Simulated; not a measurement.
# Cl2Y2, PBE: a self-consistent calculation at fixed positions

Program: an electronic-structure code (development build), plane waves with its own PAW datasets. The cell is strained, with displaced atoms. It was generated, and needn't be a real material.

## Input

Lengths are in Å, energies in eV and positions fractional. Keys for the starting density, mixing and convergence are left out.

```yaml
crystal:
  lattice:
    - [3.777231, 0.00482, -0.005772]
    - [-1.884441, 3.26511, 0.006905]
    - [-0.016897, -2.166996, 9.225346]
  atoms:
    - { symbol: Cl, position: [0.374072, 0.762766, 0.161046] }
    - { symbol: Cl, position: [0.606761, 0.220857, 0.812146] }
    - { symbol: "Y", position: [0.19658, 0.441319, 0.654982] }
    - { symbol: "Y", position: [0.726376, 0.556351, 0.346648] }
kpoints:
  mp_grid: { grid: [6, 6, 2], shift: [0.5, 0.5, 0.0] }
magnetization:
  spin_polarized: false
scf:
  occupations: { method: fermi_dirac }
  lower_state_search: "off"
hamiltonian:
  pseudopotentials: { kind: paw }
  xc: pbe
basis:
  ecutwfc: 420
```

## Result

- Free energy: -9862.0895 eV per cell, -2465.5224 eV per atom (its zero depends on the PAW datasets)
- Energy extrapolated to zero smearing: -9861.9943 eV per cell
- Valence electrons: 36
- k-points at the start of the run: 36
- Spin: not polarised

Electrons near each atom are the smooth valence density's integral over a sphere (radii in Å: Cl 1.28, Y 1.40). The spheres may overlap, only waves up to 11 Å⁻¹ are summed, and the values aren't ionic charges.

| Atom | Electrons |
|---|---|
| Cl 1 | 6.26 |
| Cl 2 | 6.33 |
| Y 3 | 8.91 |
| Y 4 | 8.81 |

Long-wave Fourier components of the smooth valence density, as its integral over the cell times exp(-iG·r), in electrons:

| h k l | d, Å | Re | Im |
|---|---|---|---|
| 0 0 1 | 9.228 | -5.41 | 0.55 |
| 0 0 2 | 4.614 | -11.2 | -1.03 |
| 1 0 0 | 3.251 | -4.74 | -0.10 |
| 1 -1 0 | 3.246 | -2.98 | 0.67 |
| 0 1 -1 | 3.244 | -3.68 | 0.26 |
| 1 0 -1 | 3.187 | -7.47 | -2.42 |
| 0 1 0 | 3.182 | -9.36 | -0.02 |
| 1 -1 1 | 3.176 | -8.41 | -2.23 |
| 0 0 3 | 3.076 | 3.47 | -1.98 |
| 1 -1 -1 | 2.958 | 0.05 | 2.07 |
| 1 0 1 | 2.958 | 1.25 | 0.97 |
| 0 1 -2 | 2.952 | 0.79 | 0.81 |
| 1 0 -2 | 2.820 | 14.6 | 1.48 |
| 0 1 1 | 2.817 | 13.9 | 0.81 |

This state isn't known to be the ground state.
